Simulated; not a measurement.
# Hg2La2Nd2Se6, PBE: a self-consistent calculation at fixed positions

Program: an electronic-structure code (development build), plane waves with its own PAW datasets. The cell is a known structure type with other elements put in, at an estimated volume. It was generated, and needn't be a real material.

## Input

Lengths are in Å, energies in eV and positions fractional. Keys for the starting density, mixing and convergence are left out.

```yaml
crystal:
  lattice:
    - [4.258861, 0.0, 0.0]
    - [2.129431, -7.611352, 0.0]
    - [0.0, 0.0, -11.038853]
  atoms:
    - { symbol: Hg, position: [0.45581, 0.08838, 0.75] }
    - { symbol: Hg, position: [0.54419, 0.91162, 0.25] }
    - { symbol: La, position: [0.0, 0.0, 0.0] }
    - { symbol: La, position: [0.0, 0.0, 0.5] }
    - { symbol: Nd, position: [0.74254, 0.51492, 0.75] }
    - { symbol: Nd, position: [0.25746, 0.48508, 0.25] }
    - { symbol: Se, position: [0.37349, 0.25302, 0.9474] }
    - { symbol: Se, position: [0.62651, 0.74698, 0.4474] }
    - { symbol: Se, position: [0.62651, 0.74698, 0.0526] }
    - { symbol: Se, position: [0.37349, 0.25302, 0.5526] }
    - { symbol: Se, position: [0.06187, 0.87626, 0.75] }
    - { symbol: Se, position: [0.93813, 0.12374, 0.25] }
kpoints:
  mp_grid: { grid: [5, 3, 2], shift: [0.5, 0.5, 0.5] }
magnetization:
  spin_polarized: false
scf:
  occupations: { method: fermi_dirac }
  lower_state_search: "off"
hamiltonian:
  pseudopotentials: { kind: paw }
  xc: pbe
basis:
  ecutwfc: 420
```

## Result

- Free energy: -87611.6860 eV per cell, -7300.9738 eV per atom (its zero depends on the PAW datasets)
- Energy extrapolated to zero smearing: -87610.8404 eV per cell
- Valence electrons: 186
- k-points at the start of the run: 8
- Spin: not polarised

Electrons near each atom are the smooth valence density's integral over a sphere (radii in Å: Hg 1.40, La 1.40, Nd 1.40, Se 1.40). The spheres may overlap, only waves up to 11 Å⁻¹ are summed, and the values aren't ionic charges.

| Atom | Electrons |
|---|---|
| Hg 1 | 18.81 |
| Hg 2 | 18.81 |
| La 3 | 8.25 |
| La 4 | 8.25 |
| Nd 5 | 11.43 |
| Nd 6 | 11.43 |
| Se 7 | 15.10 |
| Se 8 | 15.10 |
| Se 9 | 15.10 |
| Se 10 | 15.10 |
| Se 11 | 15.13 |
| Se 12 | 15.13 |

Long-wave Fourier components of the smooth valence density, as its integral over the cell times exp(-iG·r), in electrons:

| h k l | d, Å | Re | Im |
|---|---|---|---|
| 0 1 0 | 7.611 | 45.7 | 0.00 |
| 0 1 1 | 6.266 | 15.0 | 0.00 |
| 0 1 -1 | 6.266 | -15.0 | 0.00 |
| 0 0 2 | 5.519 | -23.5 | 0.00 |
| 0 1 2 | 4.468 | -14.6 | 0.00 |
| 0 1 -2 | 4.468 | -14.6 | 0.00 |
| 1 0 0 | 4.101 | -30.3 | 0.00 |
| 1 1 0 | 4.101 | -30.3 | 0.00 |
| 1 0 1 | 3.845 | 12.5 | 0.00 |
| 1 0 -1 | 3.845 | -12.5 | 0.00 |
| 1 1 1 | 3.845 | -12.5 | 0.00 |
| 1 1 -1 | 3.845 | 12.5 | 0.00 |
| 0 2 0 | 3.806 | -8.56 | 0.00 |
| 0 2 1 | 3.598 | 3.55 | 0.00 |

This state isn't known to be the ground state.
